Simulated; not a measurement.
# Mo2C3Er2, PBE: a self-consistent calculation at fixed positions

Program: an electronic-structure code (development build), plane waves with its own PAW datasets. The cell is strained, with displaced atoms. It was generated, and needn't be a real material.

## Input

Lengths are in Å, energies in eV and positions fractional. Keys for the starting density, mixing and convergence are left out.

```yaml
crystal:
  lattice:
    - [0.016583, 3.188192, 0.046528]
    - [5.626233, -1.56513, -0.17886]
    - [2.135988, -0.063611, -5.222096]
  atoms:
    - { symbol: Mo, position: [0.191991, 0.32794, 0.653426] }
    - { symbol: Mo, position: [0.858479, 0.690116, 0.332073] }
    - { symbol: C, position: [0.966058, 0.022484, 0.027408] }
    - { symbol: Er, position: [0.405026, 0.818397, 0.80539] }
    - { symbol: Er, position: [0.593971, 0.200846, 0.173114] }
    - { symbol: C, position: [0.741757, 0.5084, 0.722511] }
    - { symbol: C, position: [0.236402, 0.490081, 0.23042] }
kpoints:
  mp_grid: { grid: [6, 4, 4], shift: [0.0, 0.0, 0.0] }
magnetization:
  spin_polarized: false
scf:
  occupations: { method: fermi_dirac }
  lower_state_search: "off"
hamiltonian:
  pseudopotentials: { kind: paw }
  xc: pbe
basis:
  ecutwfc: 420
```

## Result

- Free energy: -34836.9383 eV per cell, -4976.7055 eV per atom (its zero depends on the PAW datasets)
- Energy extrapolated to zero smearing: -34836.4684 eV per cell
- Valence electrons: 84
- k-points at the start of the run: 52
- Spin: not polarised

Electrons near each atom are the smooth valence density's integral over a sphere (radii in Å: Mo 1.40, C 1.06, Er 1.40). The spheres may overlap, only waves up to 11 Å⁻¹ are summed, and the values aren't ionic charges.

| Atom | Electrons |
|---|---|
| Mo 1 | 13.32 |
| Mo 2 | 13.32 |
| C 3 | 4.04 |
| Er 4 | 20.23 |
| Er 5 | 20.48 |
| C 6 | 4.12 |
| C 7 | 3.89 |

Long-wave Fourier components of the smooth valence density, as its integral over the cell times exp(-iG·r), in electrons:

| h k l | d, Å | Re | Im |
|---|---|---|---|
| 0 0 1 | 5.160 | 6.38 | -0.18 |
| 0 1 0 | 5.155 | 0.63 | -0.82 |
| 0 1 1 | 4.725 | -1.41 | -1.50 |
| 0 1 -1 | 3.078 | 23.7 | -2.86 |
| 1 0 0 | 3.063 | -14.1 | -0.82 |
| 1 -1 0 | 3.027 | -12.5 | -1.57 |
| 0 1 2 | 2.805 | -28.7 | -1.97 |
| 0 2 1 | 2.803 | -27.3 | 0.77 |
| 1 -1 -1 | 2.796 | 8.19 | 0.72 |
| 1 0 1 | 2.747 | 9.25 | -1.27 |
| 0 0 2 | 2.580 | -24.8 | -4.79 |
| 0 2 0 | 2.578 | -21.5 | 2.75 |
| 1 0 -1 | 2.534 | -28.4 | 4.43 |
| 1 -1 1 | 2.458 | -27.9 | -0.99 |

This state isn't known to be the ground state.
